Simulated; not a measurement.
# Er2Ge2Be2, a composed functional: a self-consistent calculation at fixed positions

Program: an electronic-structure code (development build), plane waves with its own PAW datasets. The cell is a known structure type with other elements put in, then strained and with its atoms displaced. It was generated, and needn't be a real material.

## Input

Lengths are in Å, energies in eV and positions fractional. Keys for the starting density, mixing and convergence are left out.

```yaml
crystal:
  lattice:
    - [3.838151, -0.015927, 0.028934]
    - [-0.015927, 3.802461, 0.013657]
    - [0.054398, 0.025675, 7.140567]
  atoms:
    - { symbol: Er, position: [0.266473, 0.269537, 0.680135] }
    - { symbol: Er, position: [0.746513, 0.715374, 0.413028] }
    - { symbol: Ge, position: [0.277295, 0.237369, 0.272523] }
    - { symbol: Ge, position: [0.754873, 0.7155, 0.772165] }
    - { symbol: Be, position: [0.735679, 0.259375, 0.979795] }
    - { symbol: Be, position: [0.31228, 0.704989, 0.018235] }
kpoints:
  mp_grid: { grid: [5, 5, 3], shift: [0.0, 0.5, 0.5] }
magnetization:
  spin_polarized: false
scf:
  occupations: { method: fermi_dirac }
  lower_state_search: "off"
hamiltonian:
  pseudopotentials: { kind: paw }
  xc: { exchange: { b88: 0.74, slater: 0.26 }, correlation: pbe }
basis:
  ecutwfc: 420
```

## Result

- Free energy: -32790.7136 eV per cell, -5465.1189 eV per atom (its zero depends on the PAW datasets)
- Energy extrapolated to zero smearing: -32790.2145 eV per cell
- Valence electrons: 76
- k-points at the start of the run: 38
- Spin: not polarised

Electrons near each atom are the smooth valence density's integral over a sphere (radii in Å: Er 1.40, Ge 1.40, Be 1.31). The spheres may overlap, only waves up to 11 Å⁻¹ are summed, and the values aren't ionic charges.

| Atom | Electrons |
|---|---|
| Er 1 | 20.29 |
| Er 2 | 20.24 |
| Ge 3 | 13.05 |
| Ge 4 | 13.43 |
| Be 5 | 1.73 |
| Be 6 | 1.63 |

Long-wave Fourier components of the smooth valence density, as its integral over the cell times exp(-iG·r), in electrons:

| h k l | d, Å | Re | Im |
|---|---|---|---|
| 0 0 1 | 7.140 | -22.6 | 7.81 |
| 1 0 0 | 3.838 | -4.11 | 0.34 |
| 0 1 0 | 3.802 | -7.49 | -0.51 |
| 0 0 2 | 3.570 | -21.9 | 7.85 |
| 1 0 1 | 3.402 | 2.59 | -3.04 |
| 0 1 1 | 3.366 | 4.90 | -6.65 |
| 1 0 -1 | 3.359 | -0.72 | -4.62 |
| 0 1 -1 | 3.346 | 1.13 | -0.62 |
| 1 -1 0 | 2.712 | 43.8 | -6.70 |
| 1 1 0 | 2.690 | -43.3 | -1.05 |
| 1 0 2 | 2.634 | -20.3 | 14.8 |
| 0 1 2 | 2.612 | -20.4 | 12.8 |
| 1 0 -2 | 2.594 | 23.5 | 13.8 |
| 0 1 -2 | 2.593 | 21.8 | 15.9 |

This state isn't known to be the ground state.
